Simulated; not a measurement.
# Ir2Bi2Ba, PBE: a self-consistent calculation at fixed positions

Program: an electronic-structure code (development build), plane waves with its own PAW datasets. The cell is a known structure type with other elements put in, at an estimated volume. It was generated, and needn't be a real material.

## Input

Lengths are in Å, energies in eV and positions fractional. Keys for the starting density, mixing and convergence are left out.

```yaml
crystal:
  lattice:
    - [0.0, 4.69085, 0.0]
    - [4.69085, 0.0, 0.0]
    - [2.345425, 2.345425, -6.79905]
  atoms:
    - { symbol: Ir, position: [0.75, 0.25, 0.5] }
    - { symbol: Ir, position: [0.25, 0.75, 0.5] }
    - { symbol: Bi, position: [0.375, 0.375, 0.25] }
    - { symbol: Bi, position: [0.625, 0.625, 0.75] }
    - { symbol: Ba, position: [0.0, 0.0, 0.0] }
kpoints:
  mp_grid: { grid: [4, 4, 3], shift: [0.5, 0.5, 0.5] }
magnetization:
  spin_polarized: false
scf:
  occupations: { method: fermi_dirac }
  lower_state_search: "off"
hamiltonian:
  pseudopotentials: { kind: paw }
  xc: pbe
basis:
  ecutwfc: 420
```

## Result

- Free energy: -54613.0326 eV per cell, -10922.6065 eV per atom (its zero depends on the PAW datasets)
- Energy extrapolated to zero smearing: -54612.9643 eV per cell
- Valence electrons: 74
- k-points at the start of the run: 16
- Spin: not polarised

Electrons near each atom are the smooth valence density's integral over a sphere (radii in Å: Ir 1.40, Bi 1.40, Ba 1.40). The spheres may overlap, only waves up to 11 Å⁻¹ are summed, and the values aren't ionic charges.

| Atom | Electrons |
|---|---|
| Ir 1 | 15.62 |
| Ir 2 | 15.62 |
| Bi 3 | 12.86 |
| Bi 4 | 12.86 |
| Ba 5 | 7.34 |

Long-wave Fourier components of the smooth valence density, as its integral over the cell times exp(-iG·r), in electrons:

| h k l | d, Å | Re | Im |
|---|---|---|---|
| 0 0 1 | 6.799 | -22.8 | 0.00 |
| 0 1 0 | 4.434 | -9.60 | 0.00 |
| 0 1 1 | 4.434 | -9.60 | 0.00 |
| 1 0 0 | 4.434 | -9.60 | 0.00 |
| 1 0 1 | 4.434 | -9.60 | 0.00 |
| 0 0 2 | 3.400 | 8.35 | 0.00 |
| 1 1 1 | 3.317 | -0.34 | 0.00 |
| 1 -1 0 | 3.317 | -0.35 | 0.00 |
| 0 1 2 | 3.260 | 15.9 | 0.00 |
| 0 1 -1 | 3.260 | 15.9 | 0.00 |
| 1 0 2 | 3.260 | 15.9 | 0.00 |
| 1 0 -1 | 3.260 | 15.9 | 0.00 |
| 1 1 0 | 2.981 | 23.1 | 0.00 |
| 1 1 2 | 2.981 | 23.1 | 0.00 |

This state isn't known to be the ground state.
